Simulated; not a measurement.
# Al4Eu2, PBE: a self-consistent calculation at fixed positions

Program: an electronic-structure code (development build), plane waves with its own PAW datasets. The cell is strained, with displaced atoms. It was generated, and needn't be a real material.

## Input

Lengths are in Å, energies in eV and positions fractional. Keys for the starting density, mixing and convergence are left out.

```yaml
crystal:
  lattice:
    - [-0.028387, 4.044666, 4.082854]
    - [4.044453, -0.017639, 4.072107]
    - [4.047567, 4.037033, -0.020753]
  atoms:
    - { symbol: Al, position: [0.627398, 0.588107, 0.643005] }
    - { symbol: Al, position: [0.131427, 0.62302, 0.634423] }
    - { symbol: Al, position: [0.633469, 0.634361, 0.113072] }
    - { symbol: Al, position: [0.614559, 0.158378, 0.602085] }
    - { symbol: Eu, position: [0.995808, 0.981647, 0.030603], spin: 7.0 }
    - { symbol: Eu, position: [0.262532, 0.271997, 0.212079], spin: -7.0 }
kpoints:
  mp_grid: { grid: [4, 4, 4], shift: [0.5, 0.0, 0.0] }
magnetization:
  spin_polarized: true
scf:
  occupations: { method: fermi_dirac }
hamiltonian:
  pseudopotentials: { kind: paw }
  xc: pbe
basis:
  ecutwfc: 420
```

## Result

- Free energy: -19685.2390 eV per cell, -3280.8732 eV per atom (its zero depends on the PAW datasets)
- Energy extrapolated to zero smearing: -19685.1331 eV per cell
- Valence electrons: 46
- k-points at the start of the run: 32
- Spin: collinear
- Total spin moment of the cell: about 0.0 μB

Electrons near each atom are the smooth valence density's integral over a sphere (radii in Å: Al 1.40, Eu 1.40). The spheres may overlap, only waves up to 11 Å⁻¹ are summed, and the values aren't ionic charges. The spin moments are the program's own, from other spheres that don't overlap.

| Atom | Electrons | Spin moment, μB |
|---|---|---|
| Al 1 | 2.05 | 0.00 |
| Al 2 | 2.02 | 0.00 |
| Al 3 | 2.04 | 0.00 |
| Al 4 | 2.04 | 0.00 |
| Eu 5 | 14.84 | 6.72 |
| Eu 6 | 14.86 | -6.67 |

Long-wave Fourier components of the smooth valence density, as its integral over the cell times exp(-iG·r), in electrons:

| h k l | d, Å | Re | Im |
|---|---|---|---|
| 1 0 0 | 4.713 | 9.71 | -10.5 |
| 0 0 1 | 4.701 | 13.8 | -12.8 |
| 0 1 0 | 4.696 | 8.45 | -9.62 |
| 1 1 1 | 4.669 | 10.2 | 10.4 |
| 1 1 0 | 4.088 | 0.53 | 4.36 |
| 0 1 1 | 4.060 | 0.17 | -2.12 |
| 1 0 1 | 4.050 | 0.19 | -3.91 |
| 1 0 -1 | 2.892 | 17.9 | -0.81 |
| 0 1 -1 | 2.881 | 17.5 | -0.19 |
| 1 -1 0 | 2.876 | 18.5 | -0.48 |
| 2 1 1 | 2.873 | 18.6 | -0.76 |
| 1 2 1 | 2.869 | 18.5 | -0.61 |
| 1 1 2 | 2.858 | 17.8 | 0.13 |
| 1 1 -1 | 2.467 | 4.14 | -4.78 |

This state isn't known to be the ground state.
